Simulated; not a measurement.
# B4Ge2Dy4, PBE: a self-consistent calculation at fixed positions

Program: an electronic-structure code (development build), plane waves with its own PAW datasets. The cell is a slab in vacuum. It was generated, and needn't be a real material.

## Input

Lengths are in Å, energies in eV and positions fractional. Keys for the starting density, mixing and convergence are left out.

```yaml
crystal:
  lattice:
    - [8.6337, 0.0, 0.0]
    - [-1.430521, -7.871064, 0.0]
    - [0.0, 0.0, 19.35351487]
  atoms:
    - { symbol: B, position: [0.57586, 0.151252, 0.48052076] }
    - { symbol: B, position: [0.463813, 0.671668, 0.4517533] }
    - { symbol: Ge, position: [0.41836, 0.53842, 0.56080329] }
    - { symbol: Ge, position: [0.641993, 0.837051, 0.50864607] }
    - { symbol: B, position: [0.889978, 0.840226, 0.45027261] }
    - { symbol: B, position: [0.153898, 0.985534, 0.4851537] }
    - { symbol: Dy, position: [0.922618, 0.190303, 0.46022146] }
    - { symbol: Dy, position: [0.104448, 0.611706, 0.47647756] }
    - { symbol: Dy, position: [0.700296, 0.509999, 0.48675023] }
    - { symbol: Dy, position: [0.342296, 0.297995, 0.43919671] }
kpoints:
  mp_grid: { grid: [2, 3, 1], shift: [0.5, 0.5, 0.0] }
magnetization:
  spin_polarized: false
scf:
  occupations: { method: fermi_dirac, width: 0.0136 }
  lower_state_search: "off"
hamiltonian:
  pseudopotentials: { kind: paw }
  xc: pbe
efield:
  axis: 3
  dipole_correction: true
  amplitude: -0.133
basis:
  ecutwfc: 420
```

## Result

- Free energy: -51605.8728 eV per cell, -5160.5873 eV per atom (its zero depends on the PAW datasets)
- Energy extrapolated to zero smearing: -51605.8289 eV per cell
- Valence electrons: 120
- k-points at the start of the run: 3
- Spin: not polarised

Electrons near each atom are the smooth valence density's integral over a sphere (radii in Å: B 1.15, Ge 1.40, Dy 1.40). The spheres may overlap, only waves up to 11 Å⁻¹ are summed, and the values aren't ionic charges.

| Atom | Electrons |
|---|---|
| B 1 | 2.17 |
| B 2 | 2.40 |
| Ge 3 | 12.71 |
| Ge 4 | 12.81 |
| B 5 | 2.24 |
| B 6 | 2.12 |
| Dy 7 | 17.83 |
| Dy 8 | 17.81 |
| Dy 9 | 17.94 |
| Dy 10 | 17.87 |

Long-wave Fourier components of the smooth valence density, as its integral over the cell times exp(-iG·r), in electrons:

| h k l | d, Å | Re | Im |
|---|---|---|---|
| 0 0 1 | 19.354 | -115 | -13.1 |
| 0 0 2 | 9.677 | 99.9 | 24.3 |
| 1 0 0 | 8.495 | -6.34 | 3.41 |
| 0 1 0 | 7.871 | -32.3 | -4.24 |
| 1 0 1 | 7.778 | 3.77 | -11.0 |
| 1 0 -1 | 7.778 | 6.85 | 1.75 |
| 0 1 1 | 7.291 | 21.6 | 2.15 |
| 0 1 -1 | 7.291 | 39.9 | 4.05 |
| 0 0 3 | 6.451 | -79.1 | -32.2 |
| 1 0 2 | 6.384 | 0.15 | 20.0 |
| 1 0 -2 | 6.384 | -5.24 | -4.01 |
| 1 -1 0 | 6.369 | 19.6 | 14.4 |
| 0 1 2 | 6.106 | -9.59 | 1.46 |
| 0 1 -2 | 6.106 | -43.0 | -1.29 |

This state isn't known to be the ground state.
